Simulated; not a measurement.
# F6CrHg, r2SCAN +U: a self-consistent calculation at fixed positions

Program: an electronic-structure code (development build), plane waves with its own PAW datasets. The cell is strained, with displaced atoms. It was generated, and needn't be a real material.

## Input

Lengths are in Å, energies in eV and positions fractional. Keys for the starting density, mixing and convergence are left out.

```yaml
crystal:
  lattice:
    - [5.011419, -0.069273, -0.042156]
    - [-2.565702, 4.393485, 0.139406]
    - [0.000905, -2.779201, 4.498862]
  atoms:
    - { symbol: F, position: [0.263284, 0.883005, 0.802559] }
    - { symbol: F, position: [0.957439, 0.168948, 0.794959] }
    - { symbol: F, position: [0.63215, 0.555811, 0.762896] }
    - { symbol: F, position: [0.814186, 0.1456, 0.20855] }
    - { symbol: F, position: [0.107936, 0.84388, 0.231272] }
    - { symbol: F, position: [0.364977, 0.409996, 0.181156] }
    - { symbol: Cr, position: [0.972211, 0.000795, 0.975222] }
    - { symbol: Hg, position: [0.485424, 0.980386, 0.500597] }
kpoints:
  mp_grid: { grid: [5, 5, 4], shift: [0.0, 0.0, 0.0] }
magnetization:
  spin_polarized: true
scf:
  occupations: { method: fermi_dirac }
hamiltonian:
  pseudopotentials: { kind: paw }
  xc: r2scan
  hubbard:
    projectors: all-electron-ortho-atomic
    sites: [{ species: Cr, l: d, u: 6.68, j: 0.99 }]
basis:
  ecutwfc: 500
```

## Result

- Free energy: -22063.2151 eV per cell, -2757.9019 eV per atom (its zero depends on the PAW datasets)
- Energy extrapolated to zero smearing: -22063.2151 eV per cell
- Valence electrons: 76
- k-points at the start of the run: 51
- Spin: collinear
- Total spin moment of the cell: about 2.0 μB

Electrons near each atom are the smooth valence density's integral over a sphere (radii in Å: F 0.96, Cr 1.40, Hg 1.40). The spheres may overlap, only waves up to 11 Å⁻¹ are summed, and the values aren't ionic charges. The spin moments are the program's own, from other spheres that don't overlap.

| Atom | Electrons | Spin moment, μB |
|---|---|---|
| F 1 | 6.79 | 0.00 |
| F 2 | 6.95 | 0.04 |
| F 3 | 6.79 | 0.02 |
| F 4 | 6.91 | 0.02 |
| F 5 | 6.78 | 0.00 |
| F 6 | 6.79 | 0.01 |
| Cr 7 | 16.97 | 1.37 |
| Hg 8 | 18.63 | 0.00 |

Eigenvalues of the Hubbard occupation matrices (spin up; spin down):

- Cr 7 3d: 0.24 0.30 0.32 0.96 0.97; 0.13 0.13 0.20 0.29 0.30

Long-wave Fourier components of the smooth valence density, as its integral over the cell times exp(-iG·r), in electrons:

| h k l | d, Å | Re | Im |
|---|---|---|---|
| 0 0 1 | 4.572 | 4.49 | 1.93 |
| 1 -1 0 | 4.235 | 0.15 | 2.16 |
| 1 0 0 | 4.112 | -0.28 | -2.47 |
| 0 1 -1 | 4.085 | 0.00 | -4.77 |
| 0 1 0 | 3.769 | 28.1 | -0.32 |
| 1 -1 1 | 3.632 | 26.3 | 4.80 |
| 1 0 -1 | 3.617 | 27.5 | 1.77 |
| 1 -1 -1 | 2.759 | 19.6 | 0.57 |
| 1 0 1 | 2.697 | 17.5 | -0.01 |
| 0 1 -2 | 2.625 | 19.0 | -4.64 |
| 1 -2 1 | 2.541 | 7.27 | 2.80 |
| 2 -1 0 | 2.505 | 3.36 | 8.41 |
| 1 1 -1 | 2.482 | 3.86 | 4.20 |
| 0 1 1 | 2.380 | -4.32 | -2.28 |

This state isn't known to be the ground state.
